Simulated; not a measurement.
# NdRh3B2, PBE: a self-consistent calculation at fixed positions

Program: an electronic-structure code (development build), plane waves with its own PAW datasets. The cell is strained, with displaced atoms. It was generated, and needn't be a real material.

## Input

Lengths are in Å, energies in eV and positions fractional. Keys for the starting density, mixing and convergence are left out.

```yaml
crystal:
  lattice:
    - [5.390125, -0.070205, 0.003157]
    - [-2.755862, 4.621993, 0.027759]
    - [0.001801, 0.019326, 3.093512]
  atoms:
    - { symbol: Nd, position: [0.944589, 0.00097, 0.996928], spin: 3.0 }
    - { symbol: Rh, position: [0.485553, 0.991351, 0.478083], spin: 1.0 }
    - { symbol: Rh, position: [0.526049, 0.539807, 0.53362], spin: 1.0 }
    - { symbol: Rh, position: [0.981993, 0.477341, 0.465625], spin: 1.0 }
    - { symbol: B, position: [0.331071, 0.718476, 0.040179] }
    - { symbol: B, position: [0.690224, 0.369369, 0.965747] }
kpoints:
  mp_grid: { grid: [4, 4, 6], shift: [0.0, 0.5, 0.5] }
magnetization:
  spin_polarized: true
scf:
  occupations: { method: fermi_dirac }
hamiltonian:
  pseudopotentials: { kind: paw }
  xc: pbe
basis:
  ecutwfc: 420
```

## Result

- Free energy: -26853.9038 eV per cell, -4475.6506 eV per atom (its zero depends on the PAW datasets)
- Energy extrapolated to zero smearing: -26853.8191 eV per cell
- Valence electrons: 71
- k-points at the start of the run: 48
- Spin: collinear
- Total spin moment of the cell: about 3.2 μB

Electrons near each atom are the smooth valence density's integral over a sphere (radii in Å: Nd 1.40, Rh 1.40, B 1.15). The spheres may overlap, only waves up to 11 Å⁻¹ are summed, and the values aren't ionic charges. The spin moments are the program's own, from other spheres that don't overlap.

| Atom | Electrons | Spin moment, μB |
|---|---|---|
| Nd 1 | 11.83 | 3.05 |
| Rh 2 | 16.98 | -0.01 |
| Rh 3 | 16.70 | -0.05 |
| Rh 4 | 16.90 | -0.03 |
| B 5 | 3.37 | 0.00 |
| B 6 | 3.19 | 0.00 |

Long-wave Fourier components of the smooth valence density, as its integral over the cell times exp(-iG·r), in electrons:

| h k l | d, Å | Re | Im |
|---|---|---|---|
| 1 -1 0 | 4.700 | -7.20 | 4.03 |
| 1 0 0 | 4.594 | -6.25 | 6.08 |
| 0 1 0 | 4.585 | -5.30 | 2.72 |
| 0 0 1 | 3.093 | -22.7 | -1.51 |
| 2 -1 0 | 2.694 | -3.37 | 5.14 |
| 1 -2 0 | 2.689 | -2.20 | -1.58 |
| 1 1 0 | 2.629 | -2.84 | -6.56 |
| 1 -1 -1 | 2.590 | 12.8 | -4.64 |
| 0 1 1 | 2.580 | 12.7 | -2.48 |
| 1 -1 1 | 2.578 | 13.1 | 6.32 |
| 1 0 1 | 2.575 | 12.4 | -2.32 |
| 1 0 -1 | 2.557 | 13.8 | 2.64 |
| 0 1 -1 | 2.549 | 13.1 | -0.05 |
| 2 -2 0 | 2.350 | 27.8 | 4.23 |

This state isn't known to be the ground state. An open f shell has many self-consistent states, and a run often ends in a higher one.
